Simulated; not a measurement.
# AlP, a composed functional: a self-consistent calculation at fixed positions

Program: an electronic-structure code (development build), plane waves with its own PAW datasets. The cell is a known structure type with other elements put in, at an estimated volume, with no exact symmetry. It was generated, and needn't be a real material.

## Input

Lengths are in Å, energies in eV and positions fractional. Keys for the starting density, mixing and convergence are left out.

```yaml
crystal:
  lattice:
    - [-0.00596924, 2.7133126, 2.70341806]
    - [2.70913193, -0.00103344, 2.69848227]
    - [2.70802467, 2.70726854, 7.382e-05]
  atoms:
    - { symbol: Al, position: [0.004025, 0.999388, 0.001981] }
    - { symbol: P, position: [0.288037, 0.221625, 0.238534] }
kpoints:
  mp_grid: { grid: [6, 6, 6], shift: [0.0, 0.5, 0.0] }
magnetization:
  spin_polarized: false
scf:
  occupations: { method: fermi_dirac }
  lower_state_search: "off"
hamiltonian:
  pseudopotentials: { kind: paw }
  xc:
    exchange: { pbe: { weight: 1.0, kappa: 0.712, mu: 0.1751 } }
    correlation: pbesol
basis:
  ecutwfc: 420
```

## Result

- Free energy: -1283.0340 eV per cell, -641.5170 eV per atom (its zero depends on the PAW datasets)
- Energy extrapolated to zero smearing: -1283.0340 eV per cell
- Valence electrons: 8
- k-points at the start of the run: 108
- Spin: not polarised

Electrons near each atom are the smooth valence density's integral over a sphere (radii in Å: Al 1.40, P 1.39). The spheres may overlap, only waves up to 11 Å⁻¹ are summed, and the values aren't ionic charges.

| Atom | Electrons |
|---|---|
| Al 1 | 2.40 |
| P 2 | 4.82 |

Long-wave Fourier components of the smooth valence density, as its integral over the cell times exp(-iG·r), in electrons:

| h k l | d, Å | Re | Im |
|---|---|---|---|
| 1 0 0 | 3.133 | 0.09 | -2.03 |
| 0 1 0 | 3.126 | 0.95 | -2.00 |
| 1 1 1 | 3.124 | 0.56 | 2.03 |
| 0 0 1 | 3.124 | 0.73 | -2.05 |
| 0 1 1 | 2.712 | -1.08 | -0.36 |
| 1 0 1 | 2.711 | -1.11 | 0.23 |
| 1 1 0 | 2.701 | -1.12 | 0.08 |
| 1 -1 0 | 1.920 | 0.05 | -0.07 |
| 1 0 -1 | 1.915 | 0.04 | -0.05 |
| 2 1 1 | 1.915 | 0.02 | -0.03 |
| 1 1 2 | 1.915 | 0.07 | 0.02 |
| 1 2 1 | 1.912 | 0.08 | 0.04 |
| 0 1 -1 | 1.912 | 0.10 | 0.02 |
| 1 -1 -1 | 1.637 | -0.25 | -0.13 |

This state isn't known to be the ground state.
